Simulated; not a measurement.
# O6Ca3Mn2, a composed functional: a self-consistent calculation at fixed positions

Program: an electronic-structure code (development build), plane waves with its own PAW datasets. The cell is a crystal's, with a point defect. It was generated, and needn't be a real material.

## Input

Lengths are in Å, energies in eV and positions fractional. Keys for the starting density, mixing and convergence are left out.

```yaml
crystal:
  lattice:
    - [-0.00273, 3.86147, -0.10938]
    - [3.786426, -0.00273, -0.005956]
    - [1.907552, 2.217749, -10.105996]
  atoms:
    - { symbol: O, position: [0.97465, 0.006277, 0.004734] }
    - { symbol: Ca, position: [0.321144, 0.31487, 0.37633] }
    - { symbol: Ca, position: [0.694699, 0.710708, 0.621855] }
    - { symbol: O, position: [0.587274, 0.116769, 0.830085] }
    - { symbol: O, position: [0.081858, 0.588644, 0.822559] }
    - { symbol: O, position: [0.405544, 0.912022, 0.177096] }
    - { symbol: O, position: [0.932236, 0.404643, 0.180567] }
    - { symbol: Mn, position: [0.066806, 0.067528, 0.798494] }
    - { symbol: Mn, position: [0.920282, 0.887327, 0.194109] }
    - { symbol: O, position: [0.766942, 0.794293, 0.407459] }
    - { symbol: Ca, position: [0.515907, 0.511895, 0.997642] }
kpoints:
  mp_grid: { grid: [5, 5, 2], shift: [0.0, 0.5, 0.5] }
magnetization:
  spin_polarized: false
scf:
  occupations: { method: fermi_dirac }
  lower_state_search: "off"
hamiltonian:
  pseudopotentials: { kind: paw }
  xc: { exchange: { b88: 0.41, slater: 0.59 }, correlation: pbe }
total_charge: 2
basis:
  ecutwfc: 420
```

## Result

- Free energy: -16404.0287 eV per cell, -1491.2753 eV per atom (its zero depends on the PAW datasets)
- Energy extrapolated to zero smearing: -16403.8226 eV per cell
- Valence electrons: 94
- k-points at the start of the run: 25
- Spin: not polarised

Electrons near each atom are the smooth valence density's integral over a sphere (radii in Å: O 0.95, Ca 1.40, Mn 1.40). The spheres may overlap, only waves up to 11 Å⁻¹ are summed, and the values aren't ionic charges.

| Atom | Electrons |
|---|---|
| O 1 | 5.47 |
| Ca 2 | 8.25 |
| Ca 3 | 8.41 |
| O 4 | 5.52 |
| O 5 | 5.55 |
| O 6 | 5.53 |
| O 7 | 5.54 |
| Mn 8 | 15.25 |
| Mn 9 | 15.42 |
| O 10 | 5.48 |
| Ca 11 | 8.36 |

Long-wave Fourier components of the smooth valence density, as its integral over the cell times exp(-iG·r), in electrons:

| h k l | d, Å | Re | Im |
|---|---|---|---|
| 0 0 1 | 10.036 | 16.7 | -3.33 |
| 0 0 2 | 5.018 | -17.5 | 4.52 |
| 1 0 1 | 3.828 | 11.3 | -2.49 |
| 1 0 0 | 3.748 | 14.7 | 7.02 |
| 0 1 1 | 3.723 | 12.2 | -2.50 |
| 0 1 0 | 3.719 | 14.2 | 7.35 |
| 1 0 2 | 3.427 | -5.70 | 2.27 |
| 0 0 3 | 3.345 | -16.4 | -5.28 |
| 0 1 2 | 3.300 | 0.21 | 0.72 |
| 0 1 -1 | 3.291 | 0.44 | -4.12 |
| 1 0 -1 | 3.262 | 4.44 | -2.78 |
| 1 0 3 | 2.864 | -26.9 | -0.79 |
| 0 1 3 | 2.759 | -24.6 | -3.33 |
| 0 1 -2 | 2.750 | -25.8 | 0.98 |

This state isn't known to be the ground state.
